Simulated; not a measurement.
# Pd3Ti3As3, r2SCAN: a self-consistent calculation at fixed positions

Program: an electronic-structure code (development build), plane waves with its own PAW datasets. The cell is a known structure type with other elements put in, at an estimated volume. It was generated, and needn't be a real material.

## Input

Lengths are in Å, energies in eV and positions fractional. Keys for the starting density, mixing and convergence are left out.

```yaml
crystal:
  lattice:
    - [6.746669, 0.0, 0.0]
    - [-3.373334, 5.842791, 0.0]
    - [0.0, 0.0, 3.780301]
  atoms:
    - { symbol: Pd, position: [0.2585, 0.0, 0.5] }
    - { symbol: Pd, position: [0.7415, 0.7415, 0.5] }
    - { symbol: Pd, position: [0.0, 0.2585, 0.5] }
    - { symbol: Ti, position: [0.5863, 0.0, 0.0] }
    - { symbol: Ti, position: [0.4137, 0.4137, 0.0] }
    - { symbol: Ti, position: [0.0, 0.5863, 0.0] }
    - { symbol: As, position: [0.33333, 0.66667, 0.5] }
    - { symbol: As, position: [0.66667, 0.33333, 0.5] }
    - { symbol: As, position: [0.0, 0.0, 0.0] }
kpoints:
  mp_grid: { grid: [3, 3, 5], shift: [0.0, 0.0, 0.0] }
magnetization:
  spin_polarized: false
scf:
  occupations: { method: fermi_dirac }
  lower_state_search: "off"
hamiltonian:
  pseudopotentials: { kind: paw }
  xc: r2scan
basis:
  ecutwfc: 500
```

## Result

- Free energy: -43070.8269 eV per cell, -4785.6474 eV per atom (its zero depends on the PAW datasets)
- Energy extrapolated to zero smearing: -43070.6868 eV per cell
- Valence electrons: 135
- k-points at the start of the run: 9
- Spin: not polarised

Electrons near each atom are the smooth valence density's integral over a sphere (radii in Å: Pd 1.40, Ti 1.40, As 1.40). The spheres may overlap, only waves up to 11 Å⁻¹ are summed, and the values aren't ionic charges.

| Atom | Electrons |
|---|---|
| Pd 1 | 17.49 |
| Pd 2 | 17.49 |
| Pd 3 | 17.49 |
| Ti 4 | 10.66 |
| Ti 5 | 10.66 |
| Ti 6 | 10.66 |
| As 7 | 14.40 |
| As 8 | 14.40 |
| As 9 | 14.41 |

Long-wave Fourier components of the smooth valence density, as its integral over the cell times exp(-iG·r), in electrons:

| h k l | d, Å | Re | Im |
|---|---|---|---|
| 1 0 0 | 5.843 | 6.92 | 0.00 |
| 1 -1 0 | 5.843 | 6.92 | 0.00 |
| 0 1 0 | 5.843 | 6.92 | 0.00 |
| 0 0 1 | 3.780 | -26.7 | 0.00 |
| 2 -1 0 | 3.373 | 8.56 | 11.6 |
| 1 1 0 | 3.373 | 8.56 | -11.6 |
| 1 -2 0 | 3.373 | 8.56 | -11.6 |
| 1 0 1 | 3.174 | 4.61 | 0.00 |
| 1 0 -1 | 3.174 | 4.61 | 0.00 |
| 0 1 1 | 3.174 | 4.61 | 0.00 |
| 0 1 -1 | 3.174 | 4.61 | 0.00 |
| 1 -1 1 | 3.174 | 4.61 | 0.00 |
| 1 -1 -1 | 3.174 | 4.61 | 0.00 |
| 2 0 0 | 2.921 | 2.34 | 0.00 |

This state isn't known to be the ground state.
